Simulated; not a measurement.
# Si2Er2Al, r2SCAN: a self-consistent calculation at fixed positions

Program: an electronic-structure code (development build), plane waves with its own PAW datasets. The cell is disordered. It was generated, and needn't be a real material.

## Input

Lengths are in Å, energies in eV and positions fractional. Keys for the starting density, mixing and convergence are left out.

```yaml
crystal:
  lattice:
    - [4.599447, -0.605175, 0.017002]
    - [0.71832, 4.788069, 0.272761]
    - [0.31444, -0.381094, 4.559342]
  atoms:
    - { symbol: Si, position: [0.575577, 0.529421, 0.085858] }
    - { symbol: Si, position: [0.393659, 0.179694, 0.332551] }
    - { symbol: Er, position: [0.721399, 0.59776, 0.586947] }
    - { symbol: Er, position: [0.949439, 0.097146, 0.96675] }
    - { symbol: Al, position: [0.216751, 0.747125, 0.33536] }
kpoints:
  mp_grid: { grid: [4, 4, 4], shift: [0.0, 0.0, 0.0] }
magnetization:
  spin_polarized: false
scf:
  occupations: { method: fermi_dirac, width: 0.0347 }
  lower_state_search: standard
hamiltonian:
  pseudopotentials: { kind: paw }
  xc: r2scan
basis:
  ecutwfc: 500
```

## Result

- Free energy: -26008.9414 eV per cell, -5201.7883 eV per atom (its zero depends on the PAW datasets)
- Energy extrapolated to zero smearing: -26008.8719 eV per cell
- Valence electrons: 55
- k-points at the start of the run: 36
- Spin: not polarised

Electrons near each atom are the smooth valence density's integral over a sphere (radii in Å: Si 1.40, Er 1.40, Al 1.40). The spheres may overlap, only waves up to 11 Å⁻¹ are summed, and the values aren't ionic charges.

| Atom | Electrons |
|---|---|
| Si 1 | 4.09 |
| Si 2 | 3.61 |
| Er 3 | 20.48 |
| Er 4 | 20.10 |
| Al 5 | 2.64 |

Long-wave Fourier components of the smooth valence density, as its integral over the cell times exp(-iG·r), in electrons:

| h k l | d, Å | Re | Im |
|---|---|---|---|
| 0 1 0 | 4.848 | -1.51 | -0.04 |
| 1 0 0 | 4.622 | 10.1 | 21.4 |
| 0 0 1 | 4.570 | 2.30 | 8.32 |
| 1 0 1 | 3.393 | 6.18 | -3.78 |
| 1 1 0 | 3.379 | 9.14 | -18.8 |
| 0 1 -1 | 3.355 | 24.8 | -12.1 |
| 1 -1 0 | 3.313 | 21.3 | -0.63 |
| 0 1 1 | 3.296 | 18.5 | -19.6 |
| 1 0 -1 | 3.123 | 25.0 | -9.55 |
| 1 1 1 | 2.782 | 26.1 | 5.77 |
| 1 -1 1 | 2.778 | 2.28 | 25.7 |
| 1 1 -1 | 2.656 | 10.9 | 6.14 |
| 1 -1 -1 | 2.596 | -1.75 | 12.1 |
| 0 2 0 | 2.424 | 8.56 | -24.0 |

This state isn't known to be the ground state.
